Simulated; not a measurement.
# VP2, a composed functional: a self-consistent calculation at fixed positions

Program: an electronic-structure code (development build), plane waves with its own PAW datasets. The cell is a crystal's, with a point defect. It was generated, and needn't be a real material.

## Input

Lengths are in Å, energies in eV and positions fractional. Keys for the starting density, mixing and convergence are left out.

```yaml
crystal:
  lattice:
    - [1.584968, 2.761123, 0.001028]
    - [-1.561182, 2.74739, -0.013371]
    - [0.028164, -0.01394, 6.16824]
  atoms:
    - { symbol: V, position: [0.955305, 0.115556, 0.016383], spin: 2.0 }
    - { symbol: P, position: [0.416935, 0.334581, 0.241336], spin: 0.0 }
    - { symbol: P, position: [0.807455, 0.63213, 0.743446], spin: 0.0 }
kpoints:
  mp_grid: { grid: [4, 4, 2], shift: [0, 0, 0] }
magnetization:
  spin_polarized: true
scf:
  occupations: { method: gaussian, width: 0.1286 }
hamiltonian:
  pseudopotentials: { kind: paw }
  xc:
    exchange: pbe
    correlation: pbe
    exx: [{ coeff: 0.194, omega: 0.939 }, { coeff: 0.041 }]
basis:
  ecutwfc: 420
```

## Result

The hybrid ran on the mesh above. Its free energy and density were then corrected to a 7×7×3 mesh, by adding the change that a PBE run showed between the two meshes.

- Free energy: -4423.2486 eV per cell, -1474.4162 eV per atom (its zero depends on the PAW datasets)
- Valence electrons: 23
- k-points at the start of the run: 20
- Spin: collinear, with every site's spin moment under 0.01 μB

Electrons near each atom are the smooth valence density's integral over a sphere (radii in Å: V 1.40, P 1.39). The spheres may overlap, only waves up to 11 Å⁻¹ are summed, and the values aren't ionic charges.

| Atom | Electrons |
|---|---|
| V 1 | 12.84 |
| P 2 | 4.80 |
| P 3 | 4.37 |

Long-wave Fourier components of the smooth valence density, as its integral over the cell times exp(-iG·r), in electrons:

| h k l | d, Å | Re | Im |
|---|---|---|---|
| 0 0 1 | 6.168 | 11.5 | -1.20 |
| 0 0 2 | 3.084 | 4.68 | -2.12 |
| 1 1 0 | 2.754 | 5.81 | -2.47 |
| 1 0 0 | 2.742 | 6.79 | 2.87 |
| 0 1 0 | 2.722 | 4.18 | -5.42 |
| 1 1 -1 | 2.519 | 5.33 | -1.29 |
| 1 0 1 | 2.511 | 5.48 | 2.60 |
| 1 1 1 | 2.511 | 7.67 | -4.64 |
| 1 0 -1 | 2.500 | 8.02 | 1.33 |
| 0 1 -1 | 2.499 | 7.47 | -4.18 |
| 0 1 1 | 2.481 | 3.08 | -5.57 |
| 1 1 -2 | 2.059 | 5.78 | -1.58 |
| 0 0 3 | 2.056 | 5.19 | -1.72 |
| 1 0 2 | 2.055 | 5.99 | 0.43 |

This state isn't known to be the ground state.
